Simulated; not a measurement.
# S7Ho4Cu4Au, PBE: a self-consistent calculation at fixed positions

Program: an electronic-structure code (development build), plane waves with its own PAW datasets. The cell is a crystal's, with a point defect. It was generated, and needn't be a real material.

## Input

Lengths are in Å, energies in eV and positions fractional. Keys for the starting density, mixing and convergence are left out.

```yaml
crystal:
  lattice:
    - [12.997699, -0.290938, -0.21372]
    - [-0.086309, 3.873085, -0.018784]
    - [-0.100187, -0.029683, 6.174631]
  atoms:
    - { symbol: S, position: [0.469754, 0.290947, 0.74213] }
    - { symbol: S, position: [0.035861, 0.72135, 0.247907] }
    - { symbol: S, position: [0.953246, 0.249659, 0.771385] }
    - { symbol: S, position: [0.535823, 0.732054, 0.188223] }
    - { symbol: Ho, position: [0.137568, 0.277604, 0.512615] }
    - { symbol: Ho, position: [0.351025, 0.758214, 0.955934] }
    - { symbol: Ho, position: [0.629307, 0.275974, 0.991542] }
    - { symbol: Ho, position: [0.849228, 0.795442, 0.48886] }
    - { symbol: Cu, position: [0.468377, 0.287357, 0.405085] }
    - { symbol: Cu, position: [0.03807, 0.815433, 0.896185] }
    - { symbol: Cu, position: [0.94568, 0.240998, 0.107021] }
    - { symbol: Cu, position: [0.560802, 0.65167, 0.603161] }
    - { symbol: Au, position: [0.278701, 0.181184, 0.208162] }
    - { symbol: S, position: [0.211644, 0.728903, 0.72137] }
    - { symbol: S, position: [0.79649, 0.239781, 0.286289] }
    - { symbol: S, position: [0.695195, 0.697866, 0.711441] }
kpoints:
  mp_grid: { grid: [2, 5, 3], shift: [0.0, 0.0, 0.5] }
magnetization:
  spin_polarized: false
scf:
  occupations: { method: fermi_dirac }
  lower_state_search: "off"
hamiltonian:
  pseudopotentials: { kind: paw }
  xc: pbe
basis:
  ecutwfc: 420
```

## Result

- Free energy: -91244.2573 eV per cell, -5702.7661 eV per atom (its zero depends on the PAW datasets)
- Energy extrapolated to zero smearing: -91242.9520 eV per cell
- Valence electrons: 221
- k-points at the start of the run: 16
- Spin: not polarised

Electrons near each atom are the smooth valence density's integral over a sphere (radii in Å: S 1.32, Ho 1.40, Cu 1.40, Au 1.40). The spheres may overlap, only waves up to 11 Å⁻¹ are summed, and the values aren't ionic charges.

| Atom | Electrons |
|---|---|
| S 1 | 5.87 |
| S 2 | 5.50 |
| S 3 | 5.64 |
| S 4 | 5.49 |
| Ho 5 | 19.17 |
| Ho 6 | 19.33 |
| Ho 7 | 19.11 |
| Ho 8 | 19.28 |
| Cu 9 | 18.90 |
| Cu 10 | 18.80 |
| Cu 11 | 19.00 |
| Cu 12 | 19.70 |
| Au 13 | 17.98 |
| S 14 | 5.72 |
| S 15 | 5.68 |
| S 16 | 6.03 |

Long-wave Fourier components of the smooth valence density, as its integral over the cell times exp(-iG·r), in electrons:

| h k l | d, Å | Re | Im |
|---|---|---|---|
| 1 0 0 | 12.983 | -3.23 | -7.69 |
| 2 0 0 | 6.491 | 32.7 | -0.44 |
| 0 0 1 | 6.172 | 2.03 | -4.31 |
| 1 0 -1 | 5.647 | 12.4 | -4.80 |
| 1 0 1 | 5.504 | 1.01 | -10.7 |
| 2 0 -1 | 4.548 | -23.2 | -1.95 |
| 2 0 1 | 4.401 | 27.4 | 15.2 |
| 3 0 0 | 4.328 | 3.33 | 22.6 |
| 0 1 0 | 3.870 | -3.34 | -13.2 |
| 1 -1 0 | 3.755 | 28.7 | -9.92 |
| 1 1 0 | 3.664 | 13.7 | -3.29 |
| 3 0 -1 | 3.600 | 75.7 | 5.81 |
| 3 0 1 | 3.490 | 94.2 | 16.7 |
| 2 -1 0 | 3.392 | 0.26 | 16.4 |

This state isn't known to be the ground state.
